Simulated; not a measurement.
# CrCaF6, LDA with spin-orbit coupling: a self-consistent calculation at fixed positions

Program: an electronic-structure code (development build), plane waves with its own PAW datasets. The cell is strained, with displaced atoms. It was generated, and needn't be a real material.

## Input

Lengths are in Å, energies in eV and positions fractional. Keys for the starting density, mixing and convergence are left out.

```yaml
crystal:
  lattice:
    - [2.607545, 4.628, 0.016812]
    - [-2.76459, 4.71867, -0.024213]
    - [0.088619, -3.119335, 4.788378]
  atoms:
    - { symbol: Cr, position: [0.022309, 0.000202, 0.99524], spin: 3, spin_axis: [0.01551, -0.54577, 0.83779] }
    - { symbol: Ca, position: [0.512616, 0.465613, 0.482393] }
    - { symbol: F, position: [0.250209, 0.643407, 0.805527] }
    - { symbol: F, position: [0.924253, 0.253222, 0.814863] }
    - { symbol: F, position: [0.613993, 0.875837, 0.744039] }
    - { symbol: F, position: [0.793566, 0.337059, 0.187673] }
    - { symbol: F, position: [0.069002, 0.782341, 0.266406] }
    - { symbol: F, position: [0.333361, 0.068438, 0.244645] }
kpoints:
  mp_grid: { grid: [4, 4, 4], shift: [0.0, 0.0, 0.0] }
magnetization:
  noncollinear: true
  spin_orbit: true
scf:
  occupations: { method: fermi_dirac }
hamiltonian:
  pseudopotentials: { kind: paw_fr }
  xc: lda
basis:
  ecutwfc: 420
```

## Result

- Free energy: -9863.7860 eV per cell, -1232.9732 eV per atom (its zero depends on the PAW datasets)
- Energy extrapolated to zero smearing: -9863.7001 eV per cell
- Valence electrons: 66
- k-points at the start of the run: 64
- Spin: spinor wavefunctions
- Total spin moment of the cell: about (-1.6, 0.3, 1.1) μB

Electrons near each atom are the smooth valence density's integral over a sphere (radii in Å: Cr 1.40, Ca 1.40, F 0.96). The spheres may overlap, only waves up to 11 Å⁻¹ are summed, and the values aren't ionic charges. The spin moments are the program's own, under a smooth weight round each atom that overlaps its neighbours', so an atom can show some of a neighbour's spin and they needn't add up to the total.

| Atom | Electrons | Spin moment (x, y, z), μB |
|---|---|---|
| Cr 1 | 15.05 | -1.41, 0.26, 1.01 |
| Ca 2 | 8.47 | 0.00, 0.00, 0.00 |
| F 3 | 6.68 | -0.13, 0.02, 0.09 |
| F 4 | 6.66 | -0.12, 0.02, 0.09 |
| F 5 | 6.63 | -0.02, 0.00, 0.01 |
| F 6 | 6.70 | -0.14, 0.03, 0.10 |
| F 7 | 6.61 | -0.01, 0.00, 0.01 |
| F 8 | 6.74 | -0.21, 0.04, 0.15 |

Long-wave Fourier components of the smooth valence density, as its integral over the cell times exp(-iG·r), in electrons:

| h k l | d, Å | Re | Im |
|---|---|---|---|
| 0 0 1 | 4.785 | 10.4 | -0.83 |
| 0 1 0 | 4.469 | 8.22 | -0.14 |
| 1 1 -1 | 4.444 | 8.59 | -3.56 |
| 1 0 0 | 4.387 | 8.88 | -2.25 |
| 0 1 -1 | 3.972 | 19.0 | -0.17 |
| 1 1 0 | 3.913 | 21.1 | -5.73 |
| 1 0 -1 | 3.845 | 22.2 | 1.95 |
| 1 1 -2 | 2.848 | 15.6 | -2.73 |
| 1 0 1 | 2.844 | 13.3 | -2.97 |
| 0 1 1 | 2.839 | 7.56 | -3.91 |
| 1 2 -1 | 2.734 | 1.64 | -2.12 |
| 1 -1 0 | 2.685 | -0.06 | -1.33 |
| 2 1 -1 | 2.655 | -2.33 | -7.11 |
| 0 1 -2 | 2.469 | 1.30 | -2.53 |

This state isn't known to be the ground state.
